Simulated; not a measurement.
# Mo2O2Br2, a composed functional: a self-consistent calculation at fixed positions

Program: an electronic-structure code (development build), plane waves with its own PAW datasets. The cell is a known structure type with other elements put in, at an estimated volume. It was generated, and needn't be a real material.

## Input

Lengths are in Å, energies in eV and positions fractional. Keys for the starting density, mixing and convergence are left out.

```yaml
crystal:
  lattice:
    - [3.88504849, 0.0, 0.0]
    - [0.0, 3.47853377, 0.0]
    - [0.0, 0.0, 8.67060569]
  atoms:
    - { symbol: Mo, position: [0.25, 0.25, 0.104], spin: 2.0 }
    - { symbol: Mo, position: [0.75, 0.75, 0.896], spin: -2.0 }
    - { symbol: O, position: [0.25, 0.75, 0.963] }
    - { symbol: O, position: [0.75, 0.25, 0.037] }
    - { symbol: Br, position: [0.25, 0.75, 0.328] }
    - { symbol: Br, position: [0.75, 0.25, 0.672] }
kpoints:
  mp_grid: { grid: [3, 3, 1], shift: [0, 0, 0] }
magnetization:
  spin_polarized: true
scf:
  occupations: { method: fermi_dirac }
hamiltonian:
  pseudopotentials: { kind: paw }
  xc:
    exchange: hjs_pbesol
    correlation: pbesol
    exx: { coeff: 0.157, omega: 0.235 }
basis:
  ecutwfc: 420
```

## Result

The hybrid ran on the mesh above. Its free energy and density were then corrected to a 5×5×2 mesh, by adding the change that a PBEsol run showed between the two meshes.

- Free energy: -16433.7111 eV per cell, -2738.9518 eV per atom (its zero depends on the PAW datasets)
- Valence electrons: 54
- k-points at the start of the run: 4
- Spin: collinear
- Total spin moment of the cell: about 0.0 μB

Electrons near each atom are the smooth valence density's integral over a sphere (radii in Å: Mo 1.40, O 0.95, Br 1.40). The spheres may overlap, only waves up to 11 Å⁻¹ are summed, and the values aren't ionic charges. The spin moments are the program's own, from other spheres that don't overlap.

| Atom | Electrons | Spin moment, μB |
|---|---|---|
| Mo 1 | 12.81 | 1.51 |
| Mo 2 | 12.81 | -1.51 |
| O 3 | 5.84 | -0.04 |
| O 4 | 5.84 | 0.04 |
| Br 5 | 6.14 | 0.04 |
| Br 6 | 6.14 | -0.04 |

Long-wave Fourier components of the smooth valence density, as its integral over the cell times exp(-iG·r), in electrons:

| h k l | d, Å | Re | Im |
|---|---|---|---|
| 0 0 1 | 8.671 | 25.7 | 0.00 |
| 0 0 2 | 4.335 | 9.41 | 0.00 |
| 1 0 1 | 3.545 | -15.0 | 0.00 |
| 1 0 -1 | 3.545 | 15.0 | 0.00 |
| 0 1 1 | 3.228 | -6.39 | 0.00 |
| 0 1 -1 | 3.228 | 6.39 | 0.00 |
| 1 0 2 | 2.893 | -6.07 | 0.00 |
| 1 0 -2 | 2.893 | 6.07 | 0.00 |
| 0 0 3 | 2.890 | 6.40 | 0.00 |
| 0 1 2 | 2.713 | -20.9 | 0.00 |
| 0 1 -2 | 2.713 | 20.9 | 0.00 |
| 1 1 0 | 2.591 | -0.92 | 0.00 |
| 1 -1 0 | 2.591 | 0.92 | 0.00 |
| 1 1 1 | 2.483 | -3.96 | 0.00 |

This state isn't known to be the ground state.
